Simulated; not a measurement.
# SnNi2Cu, a composed functional: a self-consistent calculation at fixed positions

Program: an electronic-structure code (development build), plane waves with its own PAW datasets. The cell is a slab in vacuum. It was generated, and needn't be a real material.

## Input

Lengths are in Å, energies in eV and positions fractional. Keys for the starting density, mixing and convergence are left out.

```yaml
crystal:
  lattice:
    - [4.193922, 0.0, 0.0]
    - [-2.117142, 3.599068, 0.0]
    - [0.0, 0.0, 19.96116319]
  atoms:
    - { symbol: Sn, position: [0.512682, 0.593616, 0.42582689] }
    - { symbol: Ni, position: [0.395572, 0.567459, 0.57417311] }
    - { symbol: Ni, position: [0.111366, 0.859973, 0.492418] }
    - { symbol: Cu, position: [0.84778, 0.335655, 0.52511786] }
kpoints:
  mp_grid: { grid: [5, 5, 1], shift: [0.0, 0.5, 0.0] }
magnetization:
  spin_polarized: false
scf:
  occupations: { method: fermi_dirac, width: 0.0292 }
  lower_state_search: "off"
hamiltonian:
  pseudopotentials: { kind: paw }
  xc: { exchange: rpw86, correlation: lyp }
efield:
  axis: 3
  dipole_correction: true
basis:
  ecutwfc: 420
```

## Result

- Free energy: -24455.9107 eV per cell, -6113.9777 eV per atom (its zero depends on the PAW datasets)
- Energy extrapolated to zero smearing: -24455.9021 eV per cell
- Valence electrons: 69
- k-points at the start of the run: 13
- Spin: not polarised

Electrons near each atom are the smooth valence density's integral over a sphere (radii in Å: Sn 1.40, Ni 1.38, Cu 1.40). The spheres may overlap, only waves up to 11 Å⁻¹ are summed, and the values aren't ionic charges.

| Atom | Electrons |
|---|---|
| Sn 1 | 12.14 |
| Ni 2 | 17.26 |
| Ni 3 | 17.83 |
| Cu 4 | 18.89 |

Long-wave Fourier components of the smooth valence density, as its integral over the cell times exp(-iG·r), in electrons:

| h k l | d, Å | Re | Im |
|---|---|---|---|
| 0 0 1 | 19.961 | -64.7 | 3.95 |
| 0 0 2 | 9.981 | 53.2 | -7.54 |
| 0 0 3 | 6.654 | -37.6 | 10.3 |
| 0 0 4 | 4.990 | 21.8 | -11.8 |
| 0 0 5 | 3.992 | -8.90 | 11.8 |
| 1 -1 0 | 3.632 | -0.68 | 3.95 |
| 1 0 0 | 3.615 | -0.58 | -4.93 |
| 0 1 0 | 3.599 | -19.8 | 9.14 |
| 1 -1 1 | 3.574 | -2.52 | -5.08 |
| 1 -1 -1 | 3.574 | 6.76 | 0.95 |
| 1 0 1 | 3.557 | 0.31 | 4.03 |
| 1 0 -1 | 3.557 | -3.40 | 4.33 |
| 0 1 1 | 3.542 | 19.6 | -12.2 |
| 0 1 -1 | 3.542 | 15.1 | -3.85 |

This state isn't known to be the ground state.
